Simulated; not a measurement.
# IO2B2, r2SCAN: a self-consistent calculation at fixed positions

Program: an electronic-structure code (development build), plane waves with its own PAW datasets. The cell is a known structure type with other elements put in, then strained and with its atoms displaced. It was generated, and needn't be a real material.

## Input

Lengths are in Å, energies in eV and positions fractional. Keys for the starting density, mixing and convergence are left out.

```yaml
crystal:
  lattice:
    - [-0.008077, 3.607279, 0.00818]
    - [3.618954, -0.008077, -0.015418]
    - [1.829864, 1.786642, -5.770249]
  atoms:
    - { symbol: I, position: [0.010933, 0.013196, 0.002573] }
    - { symbol: O, position: [0.228909, 0.808518, 0.492221] }
    - { symbol: O, position: [0.804517, 0.279978, 0.496486] }
    - { symbol: B, position: [0.312923, 0.317268, 0.321753] }
    - { symbol: B, position: [0.64548, 0.604833, 0.688104] }
kpoints:
  mp_grid: { grid: [5, 5, 3], shift: [0.5, 0.0, 0.5] }
magnetization:
  spin_polarized: false
scf:
  occupations: { method: fermi_dirac }
  lower_state_search: "off"
hamiltonian:
  pseudopotentials: { kind: paw }
  xc: r2scan
basis:
  ecutwfc: 500
```

## Result

- Free energy: -8967.7509 eV per cell, -1793.5502 eV per atom (its zero depends on the PAW datasets)
- Energy extrapolated to zero smearing: -8967.7012 eV per cell
- Valence electrons: 35
- k-points at the start of the run: 38
- Spin: not polarised

Electrons near each atom are the smooth valence density's integral over a sphere (radii in Å: I 1.40, O 0.95, B 1.15). The spheres may overlap, only waves up to 11 Å⁻¹ are summed, and the values aren't ionic charges.

| Atom | Electrons |
|---|---|
| I 1 | 14.93 |
| O 2 | 5.45 |
| O 3 | 5.48 |
| B 4 | 2.09 |
| B 5 | 1.91 |

Long-wave Fourier components of the smooth valence density, as its integral over the cell times exp(-iG·r), in electrons:

| h k l | d, Å | Re | Im |
|---|---|---|---|
| 0 0 1 | 5.766 | 1.51 | -0.57 |
| 0 1 1 | 3.461 | 9.20 | -1.21 |
| 1 0 0 | 3.447 | 12.0 | -1.18 |
| 0 1 0 | 3.445 | 10.3 | -1.57 |
| 1 0 1 | 3.438 | 7.20 | -0.95 |
| 0 0 2 | 2.883 | 16.9 | 0.41 |
| 0 1 2 | 2.646 | 10.9 | -0.90 |
| 1 0 -1 | 2.636 | 8.67 | 0.02 |
| 1 0 2 | 2.625 | 12.4 | -0.87 |
| 0 1 -1 | 2.624 | 9.48 | 0.05 |
| 1 -1 0 | 2.561 | 2.79 | -1.32 |
| 1 1 1 | 2.549 | 2.66 | 1.71 |
| 1 -1 -1 | 2.348 | 14.1 | 1.22 |
| 1 1 2 | 2.334 | 13.9 | -3.76 |

This state isn't known to be the ground state.
